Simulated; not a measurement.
# Rh3Ti4As4, PBE: a self-consistent calculation at fixed positions

Program: an electronic-structure code (development build), plane waves with its own PAW datasets. The cell is a crystal's, with a point defect. It was generated, and needn't be a real material.

## Input

Lengths are in Å, energies in eV and positions fractional. Keys for the starting density, mixing and convergence are left out.

```yaml
crystal:
  lattice:
    - [6.456599, -0.138624, 0.274917]
    - [-0.083516, 3.905262, -0.043168]
    - [0.320665, -0.083577, 7.441141]
  atoms:
    - { symbol: Rh, position: [0.648454, 0.753356, 0.561446] }
    - { symbol: Rh, position: [0.360106, 0.266216, 0.435157] }
    - { symbol: Rh, position: [0.140395, 0.744563, 0.934855] }
    - { symbol: Ti, position: [0.967407, 0.256864, 0.682701] }
    - { symbol: Ti, position: [0.525392, 0.751295, 0.180934] }
    - { symbol: Ti, position: [0.475123, 0.255807, 0.818674] }
    - { symbol: Ti, position: [0.029494, 0.758351, 0.317418] }
    - { symbol: As, position: [0.239726, 0.250267, 0.120611] }
    - { symbol: As, position: [0.25587, 0.743904, 0.624136] }
    - { symbol: As, position: [0.741422, 0.25864, 0.373202] }
    - { symbol: As, position: [0.753164, 0.744692, 0.877856] }
kpoints:
  mp_grid: { grid: [3, 5, 3], shift: [0.5, 0.5, 0.5] }
magnetization:
  spin_polarized: false
scf:
  occupations: { method: fermi_dirac }
  lower_state_search: "off"
hamiltonian:
  pseudopotentials: { kind: paw }
  xc: pbe
basis:
  ecutwfc: 420
```

## Result

- Free energy: -48640.3802 eV per cell, -4421.8527 eV per atom (its zero depends on the PAW datasets)
- Energy extrapolated to zero smearing: -48640.2532 eV per cell
- Valence electrons: 159
- k-points at the start of the run: 23
- Spin: not polarised

Electrons near each atom are the smooth valence density's integral over a sphere (radii in Å: Rh 1.40, Ti 1.40, As 1.40). The spheres may overlap, only waves up to 11 Å⁻¹ are summed, and the values aren't ionic charges.

| Atom | Electrons |
|---|---|
| Rh 1 | 16.52 |
| Rh 2 | 16.52 |
| Rh 3 | 16.44 |
| Ti 4 | 10.76 |
| Ti 5 | 10.76 |
| Ti 6 | 10.79 |
| Ti 7 | 10.76 |
| As 8 | 14.41 |
| As 9 | 14.57 |
| As 10 | 14.43 |
| As 11 | 14.31 |

Long-wave Fourier components of the smooth valence density, as its integral over the cell times exp(-iG·r), in electrons:

| h k l | d, Å | Re | Im |
|---|---|---|---|
| 0 0 1 | 7.420 | -13.8 | 5.87 |
| 1 0 0 | 6.435 | -9.31 | -11.0 |
| 1 0 1 | 5.079 | 5.70 | -6.89 |
| 1 0 -1 | 4.669 | 14.4 | -13.9 |
| 0 1 0 | 3.902 | -3.16 | 12.8 |
| 0 0 2 | 3.710 | 4.91 | 9.49 |
| 0 1 -1 | 3.482 | 16.2 | 11.3 |
| 0 1 1 | 3.426 | -14.4 | 9.75 |
| 1 -1 0 | 3.400 | 9.53 | -6.82 |
| 1 0 2 | 3.339 | -24.1 | -2.03 |
| 1 1 0 | 3.277 | -7.89 | 8.25 |
| 2 0 0 | 3.217 | -20.7 | -11.8 |
| 1 -1 1 | 3.166 | 4.16 | -10.6 |
| 1 0 -2 | 3.102 | 13.6 | -9.86 |

This state isn't known to be the ground state.
